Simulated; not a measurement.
# F6CoCs2Na, r2SCAN: a self-consistent calculation at fixed positions

Program: an electronic-structure code (development build), plane waves with its own PAW datasets. The cell is a known structure type with other elements put in, at an estimated volume. It was generated, and needn't be a real material.

## Input

Lengths are in Å, energies in eV and positions fractional. Keys for the starting density, mixing and convergence are left out.

```yaml
crystal:
  lattice:
    - [0.0, 6.002969, 0.0]
    - [6.002969, 0.0, 0.0]
    - [3.001485, 3.001485, -4.394397]
  atoms:
    - { symbol: F, position: [0.231, 0.231, 0.538] }
    - { symbol: F, position: [0.769, 0.769, 0.462] }
    - { symbol: Co, position: [0.0, 0.0, 0.0] }
    - { symbol: Cs, position: [0.75, 0.25, 0.5] }
    - { symbol: Cs, position: [0.25, 0.75, 0.5] }
    - { symbol: F, position: [0.221, 0.221, 0.0] }
    - { symbol: F, position: [0.221, 0.779, 0.0] }
    - { symbol: F, position: [0.779, 0.779, 0.0] }
    - { symbol: F, position: [0.779, 0.221, 0.0] }
    - { symbol: Na, position: [0.5, 0.5, 0.0] }
kpoints:
  mp_grid: { grid: [4, 4, 4], shift: [0.0, 0.0, 0.5] }
magnetization:
  spin_polarized: false
scf:
  occupations: { method: fermi_dirac }
  lower_state_search: "off"
hamiltonian:
  pseudopotentials: { kind: paw }
  xc: r2scan
basis:
  ecutwfc: 500
```

## Result

- Free energy: -22860.3919 eV per cell, -2286.0392 eV per atom (its zero depends on the PAW datasets)
- Energy extrapolated to zero smearing: -22860.3918 eV per cell
- Valence electrons: 86
- k-points at the start of the run: 11
- Spin: not polarised

Electrons near each atom are the smooth valence density's integral over a sphere (radii in Å: F 0.96, Co 1.39, Cs 1.40, Na 1.40). The spheres may overlap, only waves up to 11 Å⁻¹ are summed, and the values aren't ionic charges.

| Atom | Electrons |
|---|---|
| F 1 | 6.70 |
| F 2 | 6.70 |
| Co 3 | 17.31 |
| Cs 4 | 6.75 |
| Cs 5 | 6.75 |
| F 6 | 6.73 |
| F 7 | 6.73 |
| F 8 | 6.73 |
| F 9 | 6.73 |
| Na 10 | 8.28 |

Long-wave Fourier components of the smooth valence density, as its integral over the cell times exp(-iG·r), in electrons:

| h k l | d, Å | Re | Im |
|---|---|---|---|
| 0 1 0 | 4.957 | 13.2 | 0.00 |
| 0 1 1 | 4.957 | 13.2 | 0.00 |
| 1 0 0 | 4.957 | 13.2 | 0.00 |
| 1 0 1 | 4.957 | 13.2 | 0.00 |
| 0 0 1 | 4.394 | 24.3 | 0.00 |
| 1 1 1 | 4.245 | 24.8 | 0.00 |
| 1 -1 0 | 4.245 | 24.8 | 0.00 |
| 1 1 0 | 3.053 | 15.2 | 0.00 |
| 1 1 2 | 3.053 | 15.2 | 0.00 |
| 1 -1 1 | 3.053 | 15.2 | 0.00 |
| 1 -1 -1 | 3.053 | 15.2 | 0.00 |
| 0 2 1 | 3.002 | 15.3 | 0.00 |
| 2 0 1 | 3.002 | 15.3 | 0.00 |
| 0 1 2 | 2.633 | 5.34 | 0.00 |

This state isn't known to be the ground state.
